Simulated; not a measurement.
# Sr2S2Cu2F2, r2SCAN +U: a self-consistent calculation at fixed positions

Program: an electronic-structure code (development build), plane waves with its own PAW datasets. The cell matches entry 1528746 of the Crystallography Open Database, at 0.995 times its volume per atom.

## Input

Lengths are in Å, energies in eV and positions fractional. Keys for the starting density, mixing and convergence are left out.

```yaml
crystal:
  lattice:
    - [3.94949469, 0.0, 0.0]
    - [0.0, 3.94949469, 0.0]
    - [0.0, 0.0, 8.64476099]
  atoms:
    - { symbol: Sr, position: [0.25, 0.25, 0.1677] }
    - { symbol: Sr, position: [0.75, 0.75, 0.8323] }
    - { symbol: S, position: [0.25, 0.25, 0.6648] }
    - { symbol: S, position: [0.75, 0.75, 0.3352] }
    - { symbol: Cu, position: [0.25, 0.75, 0.0] }
    - { symbol: Cu, position: [0.75, 0.25, 0.0] }
    - { symbol: F, position: [0.25, 0.75, 0.5] }
    - { symbol: F, position: [0.75, 0.25, 0.5] }
kpoints:
  mp_grid: { grid: [5, 5, 2], shift: [0.0, 0.0, 0.5] }
magnetization:
  spin_polarized: true
scf:
  occupations: { method: gaussian, width: 0.118 }
hamiltonian:
  pseudopotentials: { kind: paw }
  xc: r2scan
  hubbard:
    projectors: all-electron-ortho-atomic
    sites: [{ species: Cu, l: d, u_eff: 6.98 }]
basis:
  ecutwfc: 500
```

## Result

- Free energy: -23794.2182 eV per cell, -2974.2773 eV per atom (its zero depends on the PAW datasets)
- Energy extrapolated to zero smearing: -23794.2030 eV per cell
- Valence electrons: 84
- k-points at the start of the run: 6
- Spin: collinear
- Total spin moment of the cell: about 3.8 μB

Electrons near each atom are the smooth valence density's integral over a sphere (radii in Å: Sr 1.40, S 1.32, Cu 1.40, F 0.96). The spheres may overlap, only waves up to 11 Å⁻¹ are summed, and the values aren't ionic charges. The spin moments are the program's own, from other spheres that don't overlap.

| Atom | Electrons | Spin moment, μB |
|---|---|---|
| Sr 1 | 8.41 | 0.03 |
| Sr 2 | 8.41 | 0.03 |
| S 3 | 4.94 | 0.90 |
| S 4 | 4.94 | 0.90 |
| Cu 5 | 18.89 | 0.07 |
| Cu 6 | 18.89 | 0.07 |
| F 7 | 6.57 | 0.45 |
| F 8 | 6.57 | 0.45 |

Long-wave Fourier components of the smooth valence density, as its integral over the cell times exp(-iG·r), in electrons:

| h k l | d, Å | Re | Im |
|---|---|---|---|
| 0 0 1 | 8.645 | 26.2 | 0.00 |
| 0 0 2 | 4.322 | 35.2 | 0.00 |
| 0 1 1 | 3.592 | -3.93 | 0.00 |
| 0 1 -1 | 3.592 | 3.93 | 0.00 |
| 1 0 1 | 3.592 | -3.93 | 0.00 |
| 1 0 -1 | 3.592 | 3.93 | 0.00 |
| 0 1 2 | 2.916 | -11.8 | 0.00 |
| 0 1 -2 | 2.916 | 11.8 | 0.00 |
| 1 0 2 | 2.916 | -11.8 | 0.00 |
| 1 0 -2 | 2.916 | 11.8 | 0.00 |
| 0 0 3 | 2.882 | 14.0 | 0.00 |
| 1 1 0 | 2.793 | 25.9 | 0.00 |
| 1 -1 0 | 2.793 | -25.9 | 0.00 |
| 1 1 1 | 2.658 | 15.4 | 0.00 |

This state isn't known to be the ground state.
